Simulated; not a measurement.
# La3Ga, PBE: a self-consistent calculation at fixed positions

Program: an electronic-structure code (development build), plane waves with its own PAW datasets. The cell is a known structure type with other elements put in, then strained and with its atoms displaced. It was generated, and needn't be a real material.

## Input

Lengths are in Å, energies in eV and positions fractional. Keys for the starting density, mixing and convergence are left out.

```yaml
crystal:
  lattice:
    - [5.359496, -0.014835, 0.001943]
    - [-0.014835, 5.337392, 0.030904]
    - [0.001943, 0.030904, 5.378731]
  atoms:
    - { symbol: La, position: [0.018496, 0.500736, 0.512547] }
    - { symbol: La, position: [0.500206, 0.981805, 0.517715] }
    - { symbol: La, position: [0.482061, 0.5029, 0.050667] }
    - { symbol: Ga, position: [0.969978, 0.001574, 0.01951] }
kpoints:
  mp_grid: { grid: [4, 4, 4], shift: [0.5, 0.0, 0.5] }
magnetization:
  spin_polarized: false
scf:
  occupations: { method: fermi_dirac }
  lower_state_search: "off"
hamiltonian:
  pseudopotentials: { kind: paw }
  xc: pbe
basis:
  ecutwfc: 420
```

## Result

- Free energy: -22533.6067 eV per cell, -5633.4017 eV per atom (its zero depends on the PAW datasets)
- Energy extrapolated to zero smearing: -22533.4963 eV per cell
- Valence electrons: 46
- k-points at the start of the run: 32
- Spin: not polarised

Electrons near each atom are the smooth valence density's integral over a sphere (radii in Å: La 1.40, Ga 1.40). The spheres may overlap, only waves up to 11 Å⁻¹ are summed, and the values aren't ionic charges.

| Atom | Electrons |
|---|---|
| La 1 | 8.19 |
| La 2 | 8.19 |
| La 3 | 8.20 |
| Ga 4 | 11.65 |

Long-wave Fourier components of the smooth valence density, as its integral over the cell times exp(-iG·r), in electrons:

| h k l | d, Å | Re | Im |
|---|---|---|---|
| 0 0 1 | 5.378 | 3.36 | -2.37 |
| 1 0 0 | 5.359 | 3.56 | 0.40 |
| 0 1 0 | 5.337 | 3.74 | 0.95 |
| 0 1 1 | 3.811 | 4.93 | 0.00 |
| 1 0 1 | 3.798 | 4.89 | 2.26 |
| 1 0 -1 | 3.795 | 4.73 | 1.64 |
| 1 -1 0 | 3.792 | 4.56 | 3.99 |
| 1 1 0 | 3.771 | 4.64 | 2.37 |
| 0 1 -1 | 3.767 | 5.06 | -1.29 |
| 1 -1 -1 | 3.111 | 20.8 | 4.56 |
| 1 1 1 | 3.100 | 21.4 | -1.23 |
| 1 -1 1 | 3.088 | 21.3 | -1.80 |
| 1 1 -1 | 3.075 | 20.5 | 5.10 |
| 0 0 2 | 2.689 | 17.2 | -5.14 |

This state isn't known to be the ground state.
